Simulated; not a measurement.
# Ge4Zr2, PBE: a self-consistent calculation at fixed positions

Program: an electronic-structure code (development build), plane waves with its own PAW datasets. The cell matches entry 2310672 of the Crystallography Open Database, at 1.044 times its volume per atom.

## Input

Lengths are in Å, energies in eV and positions fractional. Keys for the starting density, mixing and convergence are left out.

```yaml
crystal:
  lattice:
    - [3.84432, 0.0, 0.0]
    - [1.92216, -7.596217, 0.0]
    - [0.0, 0.0, -3.815203]
  atoms:
    - { symbol: Ge, position: [0.75, 0.5, 0.75] }
    - { symbol: Ge, position: [0.25, 0.5, 0.25] }
    - { symbol: Zr, position: [0.106, 0.788, 0.75] }
    - { symbol: Zr, position: [0.894, 0.212, 0.25] }
    - { symbol: Ge, position: [0.441, 0.118, 0.75] }
    - { symbol: Ge, position: [0.559, 0.882, 0.25] }
kpoints:
  mp_grid: { grid: [5, 3, 5], shift: [0.5, 0.5, 0.5] }
magnetization:
  spin_polarized: false
scf:
  occupations: { method: fermi_dirac }
  lower_state_search: "off"
hamiltonian:
  pseudopotentials: { kind: paw }
  xc: pbe
basis:
  ecutwfc: 420
```

## Result

- Free energy: -25551.2865 eV per cell, -4258.5477 eV per atom (its zero depends on the PAW datasets)
- Energy extrapolated to zero smearing: -25551.2561 eV per cell
- Valence electrons: 80
- k-points at the start of the run: 24
- Spin: not polarised

Electrons near each atom are the smooth valence density's integral over a sphere (radii in Å: Ge 1.40, Zr 1.40). The spheres may overlap, only waves up to 11 Å⁻¹ are summed, and the values aren't ionic charges.

| Atom | Electrons |
|---|---|
| Ge 1 | 13.05 |
| Ge 2 | 13.05 |
| Zr 3 | 10.06 |
| Zr 4 | 10.06 |
| Ge 5 | 13.13 |
| Ge 6 | 13.13 |

Long-wave Fourier components of the smooth valence density, as its integral over the cell times exp(-iG·r), in electrons:

| h k l | d, Å | Re | Im |
|---|---|---|---|
| 0 1 0 | 7.596 | -1.88 | 0.00 |
| 0 2 0 | 3.798 | 10.3 | 0.00 |
| 1 0 0 | 3.727 | -8.52 | 0.00 |
| 1 1 0 | 3.727 | -8.52 | 0.00 |
| 0 1 1 | 3.409 | 0.86 | 0.00 |
| 0 1 -1 | 3.409 | -0.86 | 0.00 |
| 1 2 0 | 3.062 | -13.7 | 0.00 |
| 1 -1 0 | 3.062 | -13.7 | 0.00 |
| 0 2 1 | 2.692 | 13.4 | 0.00 |
| 0 2 -1 | 2.692 | -13.4 | 0.00 |
| 1 0 1 | 2.666 | -5.24 | 0.00 |
| 1 0 -1 | 2.666 | 5.24 | 0.00 |
| 1 1 1 | 2.666 | 5.24 | 0.00 |
| 1 1 -1 | 2.666 | -5.24 | 0.00 |

This state isn't known to be the ground state.
